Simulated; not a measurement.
# Bi2O4ClEu, LDA: a self-consistent calculation at fixed positions

Program: an electronic-structure code (development build), plane waves with its own PAW datasets. The cell matches entry 1526491 of the Crystallography Open Database, at 1.050 times its volume per atom.

## Input

Lengths are in Å, energies in eV and positions fractional. Keys for the starting density, mixing and convergence are left out.

```yaml
crystal:
  lattice:
    - [3.94435684, 0.0, 0.0]
    - [0.0, 3.94435684, 0.0]
    - [0.0, 0.0, 9.07929799]
  atoms:
    - { symbol: Bi, position: [0.5, 0.5, 0.7172] }
    - { symbol: Bi, position: [0.5, 0.5, 0.2828] }
    - { symbol: O, position: [0.5, 0.0, 0.842] }
    - { symbol: O, position: [0.0, 0.5, 0.842] }
    - { symbol: O, position: [0.5, 0.0, 0.158] }
    - { symbol: O, position: [0.0, 0.5, 0.158] }
    - { symbol: Cl, position: [0.0, 0.0, 0.5] }
    - { symbol: Eu, position: [0.0, 0.0, 0.0] }
kpoints:
  mp_grid: { grid: [5, 5, 2], shift: [0.0, 0.0, 0.0] }
magnetization:
  spin_polarized: false
scf:
  occupations: { method: fermi_dirac, width: 0.024 }
  lower_state_search: "off"
hamiltonian:
  pseudopotentials: { kind: paw }
  xc: lda
basis:
  ecutwfc: 420
```

## Result

- Free energy: -36001.1964 eV per cell, -4500.1496 eV per atom (its zero depends on the PAW datasets)
- Energy extrapolated to zero smearing: -36001.1317 eV per cell
- Valence electrons: 78
- k-points at the start of the run: 12
- Spin: not polarised

Electrons near each atom are the smooth valence density's integral over a sphere (radii in Å: Bi 1.40, O 0.95, Cl 1.28, Eu 1.40). The spheres may overlap, only waves up to 11 Å⁻¹ are summed, and the values aren't ionic charges.

| Atom | Electrons |
|---|---|
| Bi 1 | 12.67 |
| Bi 2 | 12.67 |
| O 3 | 5.61 |
| O 4 | 5.61 |
| O 5 | 5.61 |
| O 6 | 5.61 |
| Cl 7 | 6.13 |
| Eu 8 | 14.73 |

Long-wave Fourier components of the smooth valence density, as its integral over the cell times exp(-iG·r), in electrons:

| h k l | d, Å | Re | Im |
|---|---|---|---|
| 0 0 1 | 9.079 | 16.3 | 0.00 |
| 0 0 2 | 4.540 | -10.5 | 0.00 |
| 0 1 0 | 3.944 | -3.15 | 0.00 |
| 1 0 0 | 3.944 | -3.15 | 0.00 |
| 0 1 1 | 3.618 | 10.6 | 0.00 |
| 0 1 -1 | 3.618 | 10.6 | 0.00 |
| 1 0 1 | 3.618 | 10.6 | 0.00 |
| 1 0 -1 | 3.618 | 10.6 | 0.00 |
| 0 0 3 | 3.026 | -2.54 | 0.00 |
| 0 1 2 | 2.978 | 27.2 | 0.00 |
| 0 1 -2 | 2.978 | 27.2 | 0.00 |
| 1 0 2 | 2.978 | 27.2 | 0.00 |
| 1 0 -2 | 2.978 | 27.2 | 0.00 |
| 1 1 0 | 2.789 | 9.45 | 0.00 |

This state isn't known to be the ground state.
